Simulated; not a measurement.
# Se4Cm2, PBE: a self-consistent calculation at fixed positions

Program: an electronic-structure code (development build), plane waves with its own PAW datasets. The cell is a known structure type with other elements put in, then strained and with its atoms displaced. It was generated, and needn't be a real material.

## Input

Lengths are in Å, energies in eV and positions fractional. Keys for the starting density, mixing and convergence are left out.

```yaml
crystal:
  lattice:
    - [4.077468, 0.063851, -0.062248]
    - [0.063851, 4.029286, 0.005841]
    - [-0.127001, 0.011916, 8.347097]
  atoms:
    - { symbol: Se, position: [0.957333, 0.992147, 0.000633] }
    - { symbol: Se, position: [0.592356, 0.511953, 0.991132] }
    - { symbol: Se, position: [0.540239, 0.021868, 0.598116] }
    - { symbol: Se, position: [0.989931, 0.525495, 0.358008] }
    - { symbol: Cm, position: [0.519077, 0.054609, 0.270805], spin: 7, spin_axis: [1.0, 0.0, 0.0] }
    - { symbol: Cm, position: [0.983684, 0.490397, 0.693108], spin: 7, spin_axis: [-0.5, 0.86602, 0.0] }
kpoints:
  mp_grid: { grid: [5, 5, 2], shift: [0.5, 0.0, 0.0] }
magnetization:
  noncollinear: true
  spin_orbit: false
scf:
  occupations: { method: methfessel_paxton, width: 0.1439 }
hamiltonian:
  pseudopotentials: { kind: paw }
  xc: pbe
basis:
  ecutwfc: 420
```

## Result

- Free energy: -54272.4245 eV per cell, -9045.4041 eV per atom (its zero depends on the PAW datasets)
- Energy extrapolated to zero smearing: -54272.4255 eV per cell
- Valence electrons: 100
- k-points at the start of the run: 26
- Spin: spinor wavefunctions
- Total spin moment of the cell: about (-0.1, 0.0, 0.0) μB

Electrons near each atom are the smooth valence density's integral over a sphere (radii in Å: Se 1.40, Cm 1.40). The spheres may overlap, only waves up to 11 Å⁻¹ are summed, and the values aren't ionic charges. The spin moments are the program's own, under a smooth weight round each atom that overlaps its neighbours', so an atom can show some of a neighbour's spin and they needn't add up to the total.

| Atom | Electrons | Spin moment (x, y, z), μB |
|---|---|---|
| Se 1 | 15.09 | 0.00, 0.00, 0.00 |
| Se 2 | 15.07 | -0.01, 0.00, 0.00 |
| Se 3 | 15.24 | 0.00, 0.00, 0.00 |
| Se 4 | 15.21 | 0.00, 0.00, 0.00 |
| Cm 5 | 15.44 | 5.20, -3.06, 0.00 |
| Cm 6 | 15.38 | -5.23, 3.07, 0.00 |

Long-wave Fourier components of the smooth valence density, as its integral over the cell times exp(-iG·r), in electrons:

| h k l | d, Å | Re | Im |
|---|---|---|---|
| 0 0 1 | 8.344 | 0.51 | -3.16 |
| 0 0 2 | 4.172 | 5.72 | -3.18 |
| 1 0 0 | 4.074 | 2.01 | 17.1 |
| 0 1 0 | 4.028 | -0.61 | -3.04 |
| 1 0 -1 | 3.706 | 2.34 | 1.32 |
| 0 1 1 | 3.632 | -0.40 | -3.16 |
| 0 1 -1 | 3.622 | 1.03 | 7.89 |
| 1 0 1 | 3.618 | -0.22 | 11.0 |
| 1 0 -2 | 2.961 | -3.98 | -3.24 |
| 1 1 0 | 2.911 | -19.5 | 4.60 |
| 0 1 2 | 2.903 | 1.66 | -9.39 |
| 0 1 -2 | 2.893 | 7.07 | 17.1 |
| 1 0 2 | 2.872 | -0.77 | 18.1 |
| 1 -1 0 | 2.820 | -19.1 | -6.27 |

This state isn't known to be the ground state. An open f shell has many self-consistent states, and a run often ends in a higher one.
